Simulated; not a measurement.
# Al8N9, r2SCAN: a self-consistent calculation at fixed positions

Program: an electronic-structure code (development build), plane waves with its own PAW datasets. The cell is a slab in vacuum. It was generated, and needn't be a real material.

## Input

Lengths are in Å, energies in eV and positions fractional. Keys for the starting density, mixing and convergence are left out.

```yaml
crystal:
  lattice:
    - [9.3197696, 0.0, 0.0]
    - [-4.6598848, 8.07115723, 0.0]
    - [0.0, 0.0, 12.0]
  atoms:
    - { symbol: Al, position: [0.0, 0.333333333, 0.5] }
    - { symbol: Al, position: [0.0, 0.666666667, 0.5] }
    - { symbol: Al, position: [0.333333333, 0.0, 0.5] }
    - { symbol: Al, position: [0.333333333, 0.333333333, 0.5] }
    - { symbol: Al, position: [0.333333333, 0.666666667, 0.5] }
    - { symbol: Al, position: [0.666666667, 0.0, 0.5] }
    - { symbol: Al, position: [0.666666667, 0.333333333, 0.5] }
    - { symbol: Al, position: [0.666666667, 0.666666667, 0.5] }
    - { symbol: "N", position: [0.111111111, 0.222222222, 0.5], spin: 0.6667 }
    - { symbol: "N", position: [0.111111111, 0.555555556, 0.5] }
    - { symbol: "N", position: [0.111111111, 0.888888889, 0.5], spin: 0.6667 }
    - { symbol: "N", position: [0.444444444, 0.222222222, 0.5] }
    - { symbol: "N", position: [0.444444444, 0.555555556, 0.5] }
    - { symbol: "N", position: [0.444444444, 0.888888889, 0.5] }
    - { symbol: "N", position: [0.777777778, 0.222222222, 0.5] }
    - { symbol: "N", position: [0.777777778, 0.555555556, 0.5] }
    - { symbol: "N", position: [0.777777778, 0.888888889, 0.5], spin: 0.6667 }
kpoints:
  mp_grid: { grid: [3, 3, 1], shift: [0.0, 0.0, 0.0] }
magnetization:
  spin_polarized: true
scf:
  occupations: { method: fermi_dirac, width: 0.0955 }
hamiltonian:
  pseudopotentials: { kind: paw }
  xc: r2scan
basis:
  ecutwfc: 500
total_charge: -1
```

## Result

- Free energy: -7796.8524 eV per cell, -458.6384 eV per atom (its zero depends on the PAW datasets)
- Energy extrapolated to zero smearing: -7796.8477 eV per cell
- Valence electrons: 70
- k-points at the start of the run: 3
- Spin: collinear
- Total spin moment of the cell: about 2.0 μB

Electrons near each atom are the smooth valence density's integral over a sphere (radii in Å: Al 1.40, N 1.02). The spheres may overlap, only waves up to 11 Å⁻¹ are summed, and the values aren't ionic charges. The spin moments are the program's own, from other spheres that don't overlap.

| Atom | Electrons | Spin moment, μB |
|---|---|---|
| Al 1 | 3.47 | 0.00 |
| Al 2 | 3.47 | 0.00 |
| Al 3 | 3.47 | 0.00 |
| Al 4 | 3.47 | 0.00 |
| Al 5 | 3.48 | 0.00 |
| Al 6 | 3.47 | 0.00 |
| Al 7 | 3.50 | 0.00 |
| Al 8 | 3.47 | 0.00 |
| N 9 | 4.82 | 0.45 |
| N 10 | 5.16 | 0.04 |
| N 11 | 4.82 | 0.45 |
| N 12 | 5.16 | 0.00 |
| N 13 | 5.16 | 0.04 |
| N 14 | 5.16 | 0.04 |
| N 15 | 5.16 | 0.00 |
| N 16 | 5.16 | 0.00 |
| N 17 | 4.82 | 0.45 |

Long-wave Fourier components of the smooth valence density, as its integral over the cell times exp(-iG·r), in electrons:

| h k l | d, Å | Re | Im |
|---|---|---|---|
| 0 0 1 | 12.000 | -66.6 | 0.00 |
| 0 1 0 | 8.071 | -2.02 | -0.01 |
| 1 0 0 | 8.071 | -2.02 | 0.01 |
| 1 -1 0 | 8.071 | -2.02 | -0.01 |
| 0 1 1 | 6.697 | 1.90 | 0.02 |
| 0 1 -1 | 6.697 | 1.90 | 0.02 |
| 1 0 1 | 6.697 | 1.90 | -0.02 |
| 1 0 -1 | 6.697 | 1.90 | -0.02 |
| 1 -1 1 | 6.697 | 1.90 | 0.02 |
| 1 -1 -1 | 6.697 | 1.90 | 0.02 |
| 0 0 2 | 6.000 | 57.9 | 0.00 |
| 0 1 2 | 4.815 | -1.59 | -0.04 |
| 0 1 -2 | 4.815 | -1.59 | -0.04 |
| 1 0 2 | 4.815 | -1.59 | 0.04 |

This state isn't known to be the ground state.
